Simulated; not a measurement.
# NaCrO2, HSE06: a self-consistent calculation at fixed positions

Program: an electronic-structure code (development build), plane waves with its own PAW datasets. The cell is a known structure type with other elements put in, at an estimated volume. It was generated, and needn't be a real material.

## Input

Lengths are in Å, energies in eV and positions fractional. Keys for the starting density, mixing and convergence are left out.

```yaml
crystal:
  lattice:
    - [1.398526, 2.422317, 0.0]
    - [-1.398526, 2.422317, 0.0]
    - [0.0, -1.614878, 5.162385]
  atoms:
    - { symbol: Na, position: [0.0, 0.0, 0.0], spin: 0.0 }
    - { symbol: Cr, position: [0.5, 0.5, 0.5], spin: 3.0 }
    - { symbol: O, position: [0.228, 0.228, 0.684], spin: 0.0 }
    - { symbol: O, position: [0.772, 0.772, 0.316], spin: 0.0 }
kpoints:
  mp_grid: { grid: [7, 7, 4], shift: [0, 0, 0] }
magnetization:
  spin_polarized: true
scf:
  occupations: { method: fermi_dirac }
hamiltonian:
  pseudopotentials: { kind: paw }
  xc: hse06
basis:
  ecutwfc: 420
```

## Result

- Free energy: -6000.3254 eV per cell, -1500.0814 eV per atom (its zero depends on the PAW datasets)
- Energy extrapolated to zero smearing: -6000.3254 eV per cell
- Valence electrons: 35
- k-points at the start of the run: 60
- Spin: collinear
- Total spin moment of the cell: about 3.0 μB

Electrons near each atom are the smooth valence density's integral over a sphere (radii in Å: Na 1.40, Cr 1.40, O 0.95). The spheres may overlap, only waves up to 11 Å⁻¹ are summed, and the values aren't ionic charges. The spin moments are the program's own, from other spheres that don't overlap.

| Atom | Electrons | Spin moment, μB |
|---|---|---|
| Na 1 | 8.71 | 0.00 |
| Cr 2 | 15.40 | 2.32 |
| O 3 | 5.96 | 0.06 |
| O 4 | 5.96 | 0.06 |

Long-wave Fourier components of the smooth valence density, as its integral over the cell times exp(-iG·r), in electrons:

| h k l | d, Å | Re | Im |
|---|---|---|---|
| 0 0 1 | 5.162 | -8.47 | 0.00 |
| 0 0 2 | 2.581 | 9.01 | 0.00 |
| 0 1 0 | 2.393 | -0.85 | 0.00 |
| 1 0 0 | 2.393 | -0.85 | 0.00 |
| 1 1 -1 | 2.393 | -0.85 | 0.00 |
| 0 1 -1 | 2.312 | 6.46 | 0.00 |
| 1 0 -1 | 2.312 | 6.46 | 0.00 |
| 1 1 0 | 2.312 | 6.46 | 0.00 |
| 0 1 1 | 2.054 | 17.8 | 0.00 |
| 1 0 1 | 2.054 | 17.8 | 0.00 |
| 1 1 -2 | 2.054 | 17.8 | 0.00 |
| 0 1 -2 | 1.908 | 2.47 | 0.00 |
| 1 0 -2 | 1.908 | 2.47 | 0.00 |
| 1 1 1 | 1.908 | 2.47 | 0.00 |

This state isn't known to be the ground state. A hybrid can settle in a wrong state on a partly filled d or f shell, so these values are doubtful.
